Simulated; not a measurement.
# NOSH2F, a composed functional: a self-consistent calculation at fixed positions

Program: an electronic-structure code (development build), plane waves with its own PAW datasets. The system is an isolated atom, molecule or cluster in a periodic box.

## Input

Lengths are in Å, energies in eV and positions fractional. Keys for the starting density, mixing and convergence are left out.

```yaml
crystal:
  lattice:
    - [10.350971, 0.0, 0.0]
    - [0.0, 12.604653, 0.0]
    - [0.0, 0.0, 10.57123]
  atoms:
    - { symbol: "N", position: [0.458129483, 0.421325059, 0.499200672] }
    - { symbol: O, position: [0.57047219, 0.468107992, 0.532635227] }
    - { symbol: S, position: [0.539853477, 0.603332445, 0.55821042] }
    - { symbol: H, position: [0.475404268, 0.352729282, 0.442589057] }
    - { symbol: H, position: [0.42952781, 0.384547399, 0.579421687] }
    - { symbol: F, position: [0.550683482, 0.647270718, 0.420578313] }
kpoints:
  mp_grid: { grid: [1, 1, 1], shift: [0.0, 0.0, 0.0] }
magnetization:
  spin_polarized: false
scf:
  occupations: { method: fermi_dirac, width: 0.0706 }
  lower_state_search: "off"
hamiltonian:
  pseudopotentials: { kind: paw }
  xc: { exchange: { slater: 0.44, rpw86: 0.56 }, correlation: vwn5 }
basis:
  ecutwfc: 420
```

## Result

- Free energy: -2699.9731 eV per cell, -449.9955 eV per atom (its zero depends on the PAW datasets)
- Energy extrapolated to zero smearing: -2699.9731 eV per cell
- Valence electrons: 26
- k-points at the start of the run: 1
- Spin: not polarised

Electrons near each atom are the smooth valence density's integral over a sphere (radii in Å: N 1.02, O 0.95, S 1.32, H 0.66, F 0.96). The spheres may overlap, only waves up to 11 Å⁻¹ are summed, and the values aren't ionic charges.

| Atom | Electrons |
|---|---|
| N 1 | 5.59 |
| O 2 | 5.87 |
| S 3 | 6.23 |
| H 4 | 0.88 |
| H 5 | 0.99 |
| F 6 | 6.80 |

Long-wave Fourier components of the smooth valence density, as its integral over the cell times exp(-iG·r), in electrons:

| h k l | d, Å | Re | Im |
|---|---|---|---|
| 0 1 0 | 12.605 | -20.1 | 4.18 |
| 0 0 1 | 10.571 | -23.5 | -0.07 |
| 1 0 0 | 10.351 | -23.5 | 4.25 |
| 0 1 1 | 8.100 | 20.1 | -3.98 |
| 0 1 -1 | 8.100 | 16.6 | -2.44 |
| 1 1 0 | 7.999 | 15.2 | -7.07 |
| 1 -1 0 | 7.999 | 21.0 | 0.57 |
| 1 0 1 | 7.396 | 21.4 | -3.50 |
| 1 0 -1 | 7.396 | 21.1 | -3.97 |
| 1 1 1 | 6.379 | -15.5 | 6.98 |
| 1 1 -1 | 6.379 | -12.6 | 4.68 |
| 1 -1 1 | 6.379 | -17.3 | -0.04 |
| 1 -1 -1 | 6.379 | -20.9 | -0.05 |
| 0 2 0 | 6.302 | 7.17 | -3.42 |

This state isn't known to be the ground state.
